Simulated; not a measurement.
# S4Cs2Pd3, BLYP: a self-consistent calculation at fixed positions

Program: an electronic-structure code (development build), plane waves with its own PAW datasets. The cell is strained, with displaced atoms. It was generated, and needn't be a real material.

## Input

Lengths are in Å, energies in eV and positions fractional. Keys for the starting density, mixing and convergence are left out.

```yaml
crystal:
  lattice:
    - [3.089865, -0.070124, 5.16475]
    - [3.162219, -7.08318, 0.050593]
    - [3.147171, 0.031005, -5.197158]
  atoms:
    - { symbol: S, position: [0.551708, 0.219915, 0.215358] }
    - { symbol: S, position: [0.242486, 0.219739, 0.554819] }
    - { symbol: S, position: [0.446073, 0.782145, 0.781565] }
    - { symbol: S, position: [0.771363, 0.781883, 0.449437] }
    - { symbol: Cs, position: [0.166012, 0.678122, 0.157334] }
    - { symbol: Cs, position: [0.849219, 0.329463, 0.836149] }
    - { symbol: Pd, position: [0.472269, 0.002923, 0.500192] }
    - { symbol: Pd, position: [0.011423, 0.010983, 0.491458] }
    - { symbol: Pd, position: [0.495331, 0.986949, 0.012608] }
kpoints:
  mp_grid: { grid: [4, 3, 4], shift: [0.0, 0.5, 0.5] }
magnetization:
  spin_polarized: false
scf:
  occupations: { method: fermi_dirac }
  lower_state_search: "off"
hamiltonian:
  pseudopotentials: { kind: paw }
  xc: blyp
basis:
  ecutwfc: 420
```

## Result

- Free energy: -35973.6524 eV per cell, -3997.0725 eV per atom (its zero depends on the PAW datasets)
- Energy extrapolated to zero smearing: -35973.6479 eV per cell
- Valence electrons: 96
- k-points at the start of the run: 24
- Spin: not polarised

Electrons near each atom are the smooth valence density's integral over a sphere (radii in Å: S 1.32, Cs 1.40, Pd 1.40). The spheres may overlap, only waves up to 11 Å⁻¹ are summed, and the values aren't ionic charges.

| Atom | Electrons |
|---|---|
| S 1 | 5.40 |
| S 2 | 5.63 |
| S 3 | 5.57 |
| S 4 | 5.43 |
| Cs 5 | 6.70 |
| Cs 6 | 6.70 |
| Pd 7 | 17.79 |
| Pd 8 | 17.49 |
| Pd 9 | 17.52 |

Long-wave Fourier components of the smooth valence density, as the integral over the cell of the density times exp(-iG·r), in electrons:

| h k l | d, Å | Re | Im |
|---|---|---|---|
| 0 1 0 | 7.062 | 46.9 | 0.04 |
| 1 0 -1 | 5.180 | -12.1 | 2.23 |
| 0 1 1 | 5.020 | -16.4 | 0.48 |
| 0 0 1 | 5.017 | -15.7 | -1.76 |
| 1 1 0 | 5.011 | -16.7 | -6.17 |
| 1 0 0 | 4.943 | -16.3 | -4.55 |
| 1 1 -1 | 4.216 | -19.4 | 2.55 |
| 1 -1 -1 | 4.139 | -20.4 | 3.55 |
| 1 2 0 | 3.562 | -17.3 | -6.19 |
| 0 2 1 | 3.541 | -18.0 | 2.81 |
| 0 1 -1 | 3.538 | -17.6 | 4.12 |
| 0 2 0 | 3.531 | 21.7 | 0.22 |
| 1 -1 0 | 3.489 | -17.1 | -1.95 |
| 1 1 1 | 3.118 | 5.44 | 1.89 |

This state isn't known to be the ground state.
